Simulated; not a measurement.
# HgO2, PBE: a self-consistent calculation at fixed positions

Program: an electronic-structure code (development build), plane waves with its own PAW datasets. The cell is strained, with displaced atoms. It was generated, and needn't be a real material.

## Input

Lengths are in Å, energies in eV and positions fractional. Keys for the starting density, mixing and convergence are left out.

```yaml
crystal:
  lattice:
    - [2.088511, 2.675146, 0.001576]
    - [2.131098, -2.710018, -0.068476]
    - [1.101276, -0.051525, -3.281281]
  atoms:
    - { symbol: Hg, position: [0.009579, 0.992792, 0.020833] }
    - { symbol: O, position: [0.464804, 0.495913, 0.705109] }
    - { symbol: O, position: [0.529021, 0.518432, 0.258459] }
kpoints:
  mp_grid: { grid: [6, 6, 6], shift: [0.5, 0.5, 0.0] }
magnetization:
  spin_polarized: false
scf:
  occupations: { method: fermi_dirac }
  lower_state_search: "off"
hamiltonian:
  pseudopotentials: { kind: paw }
  xc: pbe
basis:
  ecutwfc: 420
```

## Result

- Free energy: -14941.9743 eV per cell, -4980.6581 eV per atom (its zero depends on the PAW datasets)
- Energy extrapolated to zero smearing: -14941.9742 eV per cell
- Valence electrons: 32
- k-points at the start of the run: 108
- Spin: not polarised

Electrons near each atom are the smooth valence density's integral over a sphere (radii in Å: Hg 1.40, O 0.95). The spheres may overlap, only waves up to 11 Å⁻¹ are summed, and the values aren't ionic charges.

| Atom | Electrons |
|---|---|
| Hg 1 | 18.96 |
| O 2 | 5.69 |
| O 3 | 5.72 |

Long-wave Fourier components of the smooth valence density, as its integral over the cell times exp(-iG·r), in electrons:

| h k l | d, Å | Re | Im |
|---|---|---|---|
| 0 0 1 | 3.263 | 11.8 | -1.87 |
| 0 1 0 | 3.210 | 4.11 | 1.00 |
| 1 0 0 | 3.189 | 4.22 | -0.95 |
| 0 1 1 | 2.704 | 13.1 | -0.86 |
| 1 -1 0 | 2.692 | 19.0 | -0.68 |
| 1 0 1 | 2.636 | 13.6 | -1.72 |
| 1 -1 -1 | 2.103 | 8.26 | 0.23 |
| 1 -1 1 | 2.050 | 6.17 | -2.19 |
| 1 0 -1 | 2.039 | 7.81 | 0.60 |
| 1 1 1 | 2.024 | 5.48 | -1.38 |
| 0 1 -1 | 2.019 | 8.42 | 1.32 |
| 1 1 0 | 1.990 | 13.5 | -0.27 |
| 0 1 2 | 1.657 | 9.69 | -0.35 |
| 1 -2 0 | 1.640 | 1.31 | -1.25 |

This state isn't known to be the ground state.
